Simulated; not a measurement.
# NiLa2In8, r2SCAN: a self-consistent calculation at fixed positions

Program: an electronic-structure code (development build), plane waves with its own PAW datasets. The cell is a known structure type with other elements put in, then strained and with its atoms displaced. It was generated, and needn't be a real material.

## Input

Lengths are in Å, energies in eV and positions fractional. Keys for the starting density, mixing and convergence are left out.

```yaml
crystal:
  lattice:
    - [4.734854, -0.000718, 0.015081]
    - [-0.000718, 4.721065, -0.011375]
    - [0.039455, -0.029759, 12.39352]
  atoms:
    - { symbol: Ni, position: [0.941497, 0.982986, 0.499122] }
    - { symbol: La, position: [0.973341, 0.977824, 0.800294] }
    - { symbol: La, position: [0.047861, 0.941886, 0.1803] }
    - { symbol: In, position: [0.515815, 0.023668, 0.977832] }
    - { symbol: In, position: [0.981971, 0.500287, 0.984388] }
    - { symbol: In, position: [0.006619, 0.523881, 0.630787] }
    - { symbol: In, position: [0.461225, 0.997793, 0.637786] }
    - { symbol: In, position: [0.068311, 0.458269, 0.383651] }
    - { symbol: In, position: [0.47054, 0.990878, 0.388355] }
    - { symbol: In, position: [0.514678, 0.548255, 0.813116] }
    - { symbol: In, position: [0.497202, 0.542759, 0.197932] }
kpoints:
  mp_grid: { grid: [4, 4, 2], shift: [0.0, 0.0, 0.0] }
magnetization:
  spin_polarized: false
scf:
  occupations: { method: fermi_dirac }
  lower_state_search: "off"
hamiltonian:
  pseudopotentials: { kind: paw }
  xc: r2scan
basis:
  ecutwfc: 500
```

## Result

- Free energy: -63272.5085 eV per cell, -5752.0462 eV per atom (its zero depends on the PAW datasets)
- Energy extrapolated to zero smearing: -63272.4272 eV per cell
- Valence electrons: 144
- k-points at the start of the run: 20
- Spin: not polarised

Electrons near each atom are the smooth valence density's integral over a sphere (radii in Å: Ni 1.38, La 1.40, In 1.40). The spheres may overlap, only waves up to 11 Å⁻¹ are summed, and the values aren't ionic charges.

| Atom | Electrons |
|---|---|
| Ni 1 | 17.44 |
| La 2 | 8.39 |
| La 3 | 8.26 |
| In 4 | 11.49 |
| In 5 | 11.48 |
| In 6 | 11.48 |
| In 7 | 11.49 |
| In 8 | 11.45 |
| In 9 | 11.48 |
| In 10 | 11.56 |
| In 11 | 11.51 |

Long-wave Fourier components of the smooth valence density, as its integral over the cell times exp(-iG·r), in electrons:

| h k l | d, Å | Re | Im |
|---|---|---|---|
| 0 0 1 | 12.393 | -11.9 | 5.29 |
| 0 0 2 | 6.197 | 10.1 | 5.09 |
| 1 0 0 | 4.735 | 7.80 | -1.17 |
| 0 1 0 | 4.721 | 10.2 | 9.08 |
| 1 0 1 | 4.432 | -22.6 | 2.95 |
| 0 1 -1 | 4.419 | -16.8 | -1.15 |
| 1 0 -1 | 4.414 | -10.9 | 1.88 |
| 0 1 1 | 4.405 | -19.3 | 2.25 |
| 0 0 3 | 4.131 | 0.52 | 0.98 |
| 1 0 2 | 3.774 | 19.8 | 3.63 |
| 0 1 -2 | 3.764 | 15.4 | -5.18 |
| 1 0 -2 | 3.751 | 20.1 | 10.0 |
| 0 1 2 | 3.747 | 23.8 | -6.08 |
| 1 -1 0 | 3.344 | -9.18 | 5.06 |

This state isn't known to be the ground state.
